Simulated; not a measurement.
# Rh4Cl4Si4, r2SCAN: a self-consistent calculation at fixed positions

Program: an electronic-structure code (development build), plane waves with its own PAW datasets. The cell is a known structure type with other elements put in, then strained and with its atoms displaced. It was generated, and needn't be a real material.

## Input

Lengths are in Å, energies in eV and positions fractional. Keys for the starting density, mixing and convergence are left out.

```yaml
crystal:
  lattice:
    - [6.992562, -0.160355, 0.341273]
    - [-0.099362, 3.947133, 0.015344]
    - [0.37565, 0.027258, 7.421652]
  atoms:
    - { symbol: Rh, position: [0.125536, 0.244791, 0.593512] }
    - { symbol: Rh, position: [0.346518, 0.794585, 0.089238] }
    - { symbol: Rh, position: [0.681412, 0.281219, 0.915657] }
    - { symbol: Rh, position: [0.859038, 0.680517, 0.430917] }
    - { symbol: Cl, position: [0.509779, 0.28218, 0.286136] }
    - { symbol: Cl, position: [0.974002, 0.694045, 0.801372] }
    - { symbol: Cl, position: [0.963904, 0.266102, 0.210121] }
    - { symbol: Cl, position: [0.452576, 0.755539, 0.705928] }
    - { symbol: Si, position: [0.755564, 0.274887, 0.584287] }
    - { symbol: Si, position: [0.715144, 0.770019, 0.101446] }
    - { symbol: Si, position: [0.306588, 0.30307, 0.891585] }
    - { symbol: Si, position: [0.221832, 0.784417, 0.39839] }
kpoints:
  mp_grid: { grid: [3, 5, 3], shift: [0.5, 0.0, 0.5] }
magnetization:
  spin_polarized: false
scf:
  occupations: { method: cold, width: 0.2846 }
  lower_state_search: "off"
hamiltonian:
  pseudopotentials: { kind: paw }
  xc: r2scan
basis:
  ecutwfc: 500
```

## Result

- Free energy: -32549.7968 eV per cell, -2712.4831 eV per atom (its zero depends on the PAW datasets)
- Energy extrapolated to zero smearing: -32549.7952 eV per cell
- Valence electrons: 112
- k-points at the start of the run: 23
- Spin: not polarised

Electrons near each atom are the smooth valence density's integral over a sphere (radii in Å: Rh 1.40, Cl 1.28, Si 1.40). The spheres may overlap, only waves up to 11 Å⁻¹ are summed, and the values aren't ionic charges.

| Atom | Electrons |
|---|---|
| Rh 1 | 16.25 |
| Rh 2 | 16.31 |
| Rh 3 | 16.33 |
| Rh 4 | 16.55 |
| Cl 5 | 6.23 |
| Cl 6 | 6.25 |
| Cl 7 | 6.26 |
| Cl 8 | 6.24 |
| Si 9 | 3.86 |
| Si 10 | 3.23 |
| Si 11 | 3.23 |
| Si 12 | 3.31 |

Long-wave Fourier components of the smooth valence density, as its integral over the cell times exp(-iG·r), in electrons:

| h k l | d, Å | Re | Im |
|---|---|---|---|
| 0 0 1 | 7.394 | -0.34 | 1.29 |
| 1 0 0 | 6.960 | 4.40 | 3.44 |
| 1 0 1 | 5.340 | -25.1 | 3.48 |
| 1 0 -1 | 4.834 | -23.9 | -2.36 |
| 0 1 0 | 3.944 | -7.12 | -1.65 |
| 0 0 2 | 3.697 | 11.5 | -2.07 |
| 1 -1 0 | 3.505 | -9.99 | -6.49 |
| 0 1 1 | 3.496 | 15.2 | -1.33 |
| 2 0 0 | 3.480 | -4.66 | 6.64 |
| 0 1 -1 | 3.464 | -6.33 | 1.15 |
| 1 0 2 | 3.409 | -25.5 | 4.11 |
| 1 1 0 | 3.362 | 0.34 | -12.1 |
| 2 0 1 | 3.277 | 11.0 | 0.56 |
| 1 -1 1 | 3.218 | -28.2 | 3.20 |

This state isn't known to be the ground state.
